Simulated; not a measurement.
# S4GaInCd, HSE06: a self-consistent calculation at fixed positions

Program: an electronic-structure code (development build), plane waves with its own PAW datasets. The cell is strained, with displaced atoms. It was generated, and needn't be a real material.

## Input

Lengths are in Å, energies in eV and positions fractional. Keys for the starting density, mixing and convergence are left out.

```yaml
crystal:
  lattice:
    - [4.06018, 0.005968, 0.039924]
    - [-2.024922, 3.522719, 0.016372]
    - [0.129767, 0.136367, 13.094911]
  atoms:
    - { symbol: S, position: [0.020716, 0.93903, 0.337612] }
    - { symbol: S, position: [0.328513, 0.649525, 0.094117] }
    - { symbol: Ga, position: [0.270986, 0.657221, 0.287069] }
    - { symbol: In, position: [0.296593, 0.666701, 0.793522] }
    - { symbol: Cd, position: [0.932202, 0.009141, 0.561892] }
    - { symbol: S, position: [0.711465, 0.336185, 0.918128] }
    - { symbol: S, position: [0.382758, 0.633966, 0.633128] }
kpoints:
  mp_grid: { grid: [3, 3, 1], shift: [0, 0, 0] }
magnetization:
  spin_polarized: false
scf:
  occupations: { method: fermi_dirac }
hamiltonian:
  pseudopotentials: { kind: paw }
  xc: hse06
basis:
  ecutwfc: 420
```

## Result

The hybrid ran on the mesh above. Its free energy and density were then corrected to a 5×5×2 mesh, by adding the change that a PBE run showed between the two meshes.

- Free energy: -21250.9475 eV per cell, -3035.8496 eV per atom (its zero depends on the PAW datasets)
- Valence electrons: 70
- k-points at the start of the run: 5
- Spin: not polarised

Electrons near each atom are the smooth valence density's integral over a sphere (radii in Å: S 1.32, Ga 1.40, In 1.40, Cd 1.40). The spheres may overlap, only waves up to 11 Å⁻¹ are summed, and the values aren't ionic charges.

| Atom | Electrons |
|---|---|
| S 1 | 5.48 |
| S 2 | 4.92 |
| Ga 3 | 12.13 |
| In 4 | 11.53 |
| Cd 5 | 18.87 |
| S 6 | 4.99 |
| S 7 | 5.79 |

Long-wave Fourier components of the smooth valence density, as its integral over the cell times exp(-iG·r), in electrons:

| h k l | d, Å | Re | Im |
|---|---|---|---|
| 0 0 1 | 13.091 | -14.5 | 6.02 |
| 0 0 2 | 6.545 | -5.42 | -2.54 |
| 0 0 3 | 4.364 | -0.18 | 18.4 |
| 0 1 0 | 3.525 | 2.41 | 18.2 |
| 1 0 0 | 3.522 | 8.19 | -14.0 |
| 1 -1 0 | 3.514 | -0.85 | 21.6 |
| 1 0 1 | 3.425 | -20.2 | -3.53 |
| 0 1 1 | 3.422 | -13.1 | 0.99 |
| 1 -1 1 | 3.400 | -19.5 | -3.27 |
| 1 -1 -1 | 3.388 | -12.8 | -10.5 |
| 0 1 -1 | 3.386 | -19.4 | -4.40 |
| 1 0 -1 | 3.378 | -8.63 | -3.28 |
| 0 0 4 | 3.273 | 0.83 | -30.1 |
| 1 0 2 | 3.138 | 16.0 | 14.2 |

This state isn't known to be the ground state.
